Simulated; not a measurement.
# Ca2S2O8, a composed functional: a self-consistent calculation at fixed positions

Program: an electronic-structure code (development build), plane waves with its own PAW datasets. The cell matches entry 9017810 of the Crystallography Open Database, at 1.044 times its volume per atom.

## Input

Lengths are in Å, energies in eV and positions fractional. Keys for the starting density, mixing and convergence are left out.

```yaml
crystal:
  lattice:
    - [-7.10200482, 0.0, 0.0]
    - [0.0, -3.54695975, 3.16577294]
    - [0.0, 3.54695975, 3.16577294]
  atoms:
    - { symbol: Ca, position: [0.25, 0.34637, 0.34637] }
    - { symbol: Ca, position: [0.75, 0.65363, 0.65363] }
    - { symbol: S, position: [0.75, 0.1554, 0.1554] }
    - { symbol: S, position: [0.25, 0.8446, 0.8446] }
    - { symbol: O, position: [0.75, 0.8431, 0.1897] }
    - { symbol: O, position: [0.75, 0.1897, 0.8431] }
    - { symbol: O, position: [0.25, 0.1569, 0.8103] }
    - { symbol: O, position: [0.25, 0.8103, 0.1569] }
    - { symbol: O, position: [0.9203, 0.2967, 0.2967] }
    - { symbol: O, position: [0.5797, 0.2967, 0.2967] }
    - { symbol: O, position: [0.4203, 0.7033, 0.7033] }
    - { symbol: O, position: [0.0797, 0.7033, 0.7033] }
kpoints:
  mp_grid: { grid: [3, 4, 4], shift: [0.5, 0.5, 0.5] }
magnetization:
  spin_polarized: false
scf:
  occupations: { method: fermi_dirac }
  lower_state_search: "off"
hamiltonian:
  pseudopotentials: { kind: paw }
  xc: { exchange: { rpw86: 0.79, pbe: 0.21 }, correlation: pbe }
basis:
  ecutwfc: 420
```

## Result

- Free energy: -10071.9687 eV per cell, -839.3307 eV per atom (its zero depends on the PAW datasets)
- Energy extrapolated to zero smearing: -10071.9687 eV per cell
- Valence electrons: 80
- k-points at the start of the run: 12
- Spin: not polarised

Electrons near each atom are the smooth valence density's integral over a sphere (radii in Å: Ca 1.40, S 1.32, O 0.95). The spheres may overlap, only waves up to 11 Å⁻¹ are summed, and the values aren't ionic charges.

| Atom | Electrons |
|---|---|
| Ca 1 | 8.40 |
| Ca 2 | 8.40 |
| S 3 | 9.59 |
| S 4 | 9.59 |
| O 5 | 5.89 |
| O 6 | 5.89 |
| O 7 | 5.89 |
| O 8 | 5.89 |
| O 9 | 5.92 |
| O 10 | 5.92 |
| O 11 | 5.92 |
| O 12 | 5.92 |

Long-wave Fourier components of the smooth valence density, as its integral over the cell times exp(-iG·r), in electrons:

| h k l | d, Å | Re | Im |
|---|---|---|---|
| 0 1 0 | 4.724 | -0.43 | 0.00 |
| 0 0 1 | 4.724 | -0.43 | 0.00 |
| 1 1 0 | 3.933 | 4.65 | 0.00 |
| 1 -1 0 | 3.933 | -4.65 | 0.00 |
| 1 0 1 | 3.933 | 4.65 | 0.00 |
| 1 0 -1 | 3.933 | -4.65 | 0.00 |
| 2 0 0 | 3.551 | -27.3 | 0.00 |
| 0 1 -1 | 3.547 | 26.7 | 0.00 |
| 0 1 1 | 3.166 | -3.17 | 0.00 |
| 1 1 1 | 2.892 | 12.9 | 0.00 |
| 1 -1 -1 | 2.892 | -12.9 | 0.00 |
| 2 1 0 | 2.838 | -6.82 | 0.00 |
| 2 -1 0 | 2.838 | -6.82 | 0.00 |
| 2 0 1 | 2.838 | -6.82 | 0.00 |

This state isn't known to be the ground state.
